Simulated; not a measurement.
# YI2Ni2, a composed functional +U: a self-consistent calculation at fixed positions

Program: an electronic-structure code (development build), plane waves with its own PAW datasets. The cell is a known structure type with other elements put in, then strained and with its atoms displaced. It was generated, and needn't be a real material.

## Input

Lengths are in Å, energies in eV and positions fractional. Keys for the starting density, mixing and convergence are left out.

```yaml
crystal:
  lattice:
    - [0.100078, 4.711098, -0.099521]
    - [4.819081, 0.100078, 0.002167]
    - [2.456914, 2.528045, -6.117264]
  atoms:
    - { symbol: "Y", position: [0.026839, 0.979017, 0.001388] }
    - { symbol: I, position: [0.392456, 0.380706, 0.239504] }
    - { symbol: I, position: [0.613103, 0.616509, 0.775749] }
    - { symbol: Ni, position: [0.757291, 0.214041, 0.517601] }
    - { symbol: Ni, position: [0.243496, 0.740476, 0.496817] }
kpoints:
  mp_grid: { grid: [4, 4, 3], shift: [0.0, 0.0, 0.0] }
magnetization:
  spin_polarized: false
scf:
  occupations: { method: tetrahedron }
  lower_state_search: "off"
hamiltonian:
  pseudopotentials: { kind: paw }
  xc: { exchange: { slater: 0.83, b88: 0.17 }, correlation: pbe }
  hubbard:
    projectors: all-electron-ortho-atomic
    sites: [{ species: Ni, l: d, u_eff: 4.63 }]
basis:
  ecutwfc: 420
```

## Result

- Free energy: -29915.1318 eV per cell, -5983.0264 eV per atom (its zero depends on the PAW datasets)
- Valence electrons: 81
- k-points at the start of the run: 26
- Spin: not polarised

Electrons near each atom are the smooth valence density's integral over a sphere (radii in Å: Y 1.40, I 1.40, Ni 1.38). The spheres may overlap, only waves up to 11 Å⁻¹ are summed, and the values aren't ionic charges.

| Atom | Electrons |
|---|---|
| Y 1 | 8.55 |
| I 2 | 15.00 |
| I 3 | 15.01 |
| Ni 4 | 17.22 |
| Ni 5 | 17.21 |

Eigenvalues of the Hubbard occupation matrices (for one spin):

- Ni 4 3d: 0.90 0.91 0.93 0.94 0.95
- Ni 5 3d: 0.90 0.92 0.92 0.94 0.95

Long-wave Fourier components of the smooth valence density, as its integral over the cell times exp(-iG·r), in electrons:

| h k l | d, Å | Re | Im |
|---|---|---|---|
| 0 0 1 | 6.065 | -21.5 | 1.28 |
| 0 1 0 | 4.479 | -9.43 | 1.18 |
| 0 1 1 | 4.473 | -13.0 | 1.63 |
| 1 0 1 | 4.449 | -15.0 | 0.10 |
| 1 0 0 | 4.327 | -11.4 | -0.88 |
| 1 1 1 | 3.438 | -0.77 | -4.31 |
| 1 -1 0 | 3.297 | -1.06 | 1.87 |
| 1 0 2 | 3.131 | 22.5 | -2.86 |
| 0 1 -1 | 3.100 | 13.2 | 0.66 |
| 0 1 2 | 3.093 | 15.4 | -0.45 |
| 0 0 2 | 3.032 | 12.7 | -0.67 |
| 1 1 2 | 3.029 | 34.3 | 0.91 |
| 1 0 -1 | 3.006 | 16.5 | -0.47 |
| 1 1 0 | 2.955 | 34.6 | 3.60 |

This state isn't known to be the ground state.
